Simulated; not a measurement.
# Cu2Sn4, r2SCANh: a self-consistent calculation at fixed positions

Program: an electronic-structure code (development build), plane waves with its own PAW datasets. The cell is a known structure type with other elements put in, then strained and with its atoms displaced. It was generated, and needn't be a real material.

## Input

Lengths are in Å, energies in eV and positions fractional. Keys for the starting density, mixing and convergence are left out.

```yaml
crystal:
  lattice:
    - [5.617512, -0.027793, 0.024977]
    - [-0.027491, 5.570421, -0.090388]
    - [-0.454, -0.063316, 4.071088]
  atoms:
    - { symbol: Cu, position: [0.964163, 0.004692, 0.989919], spin: 1.0 }
    - { symbol: Cu, position: [0.51012, 0.535811, 0.449168], spin: 1.0 }
    - { symbol: Sn, position: [0.325541, 0.28379, 0.031766] }
    - { symbol: Sn, position: [0.212558, 0.796821, 0.437117] }
    - { symbol: Sn, position: [0.726731, 0.706474, 0.942328] }
    - { symbol: Sn, position: [0.838461, 0.199515, 0.565485] }
kpoints:
  mp_grid: { grid: [2, 2, 3], shift: [0, 0, 0] }
magnetization:
  spin_polarized: true
scf:
  occupations: { method: fermi_dirac }
hamiltonian:
  pseudopotentials: { kind: paw }
  xc: r2scanh
basis:
  ecutwfc: 500
```

## Result

The hybrid ran on the mesh above. Its free energy and density were then corrected to a 3×3×5 mesh, by adding the change that an r2SCAN run showed between the two meshes.

- Free energy: -37410.7800 eV per cell, -6235.1300 eV per atom (its zero depends on the PAW datasets)
- Valence electrons: 94
- k-points at the start of the run: 8
- Spin: collinear, with every site's spin moment under 0.01 μB

Electrons near each atom are the smooth valence density's integral over a sphere (radii in Å: Cu 1.40, Sn 1.40). The spheres may overlap, only waves up to 11 Å⁻¹ are summed, and the values aren't ionic charges.

| Atom | Electrons |
|---|---|
| Cu 1 | 19.57 |
| Cu 2 | 19.19 |
| Sn 3 | 12.29 |
| Sn 4 | 12.37 |
| Sn 5 | 12.55 |
| Sn 6 | 12.47 |

Long-wave Fourier components of the smooth valence density, as its integral over the cell times exp(-iG·r), in electrons:

| h k l | d, Å | Re | Im |
|---|---|---|---|
| 1 0 0 | 5.585 | 1.42 | 4.76 |
| 0 1 0 | 5.568 | 1.84 | 3.30 |
| 0 0 1 | 4.072 | 1.56 | -2.36 |
| 1 -1 0 | 3.970 | 36.2 | 5.47 |
| 1 1 0 | 3.917 | 34.1 | -2.11 |
| 1 0 -1 | 3.471 | 29.3 | -3.17 |
| 0 1 -1 | 3.338 | 17.5 | -9.64 |
| 0 1 1 | 3.237 | 23.2 | 0.99 |
| 1 0 1 | 3.135 | 7.43 | 10.9 |
| 1 1 -1 | 2.971 | -27.9 | 15.7 |
| 1 -1 -1 | 2.921 | 29.8 | -1.72 |
| 2 0 0 | 2.793 | 4.78 | 11.8 |
| 0 2 0 | 2.784 | 0.84 | -8.08 |
| 1 -1 1 | 2.770 | 21.7 | -4.93 |

This state isn't known to be the ground state.
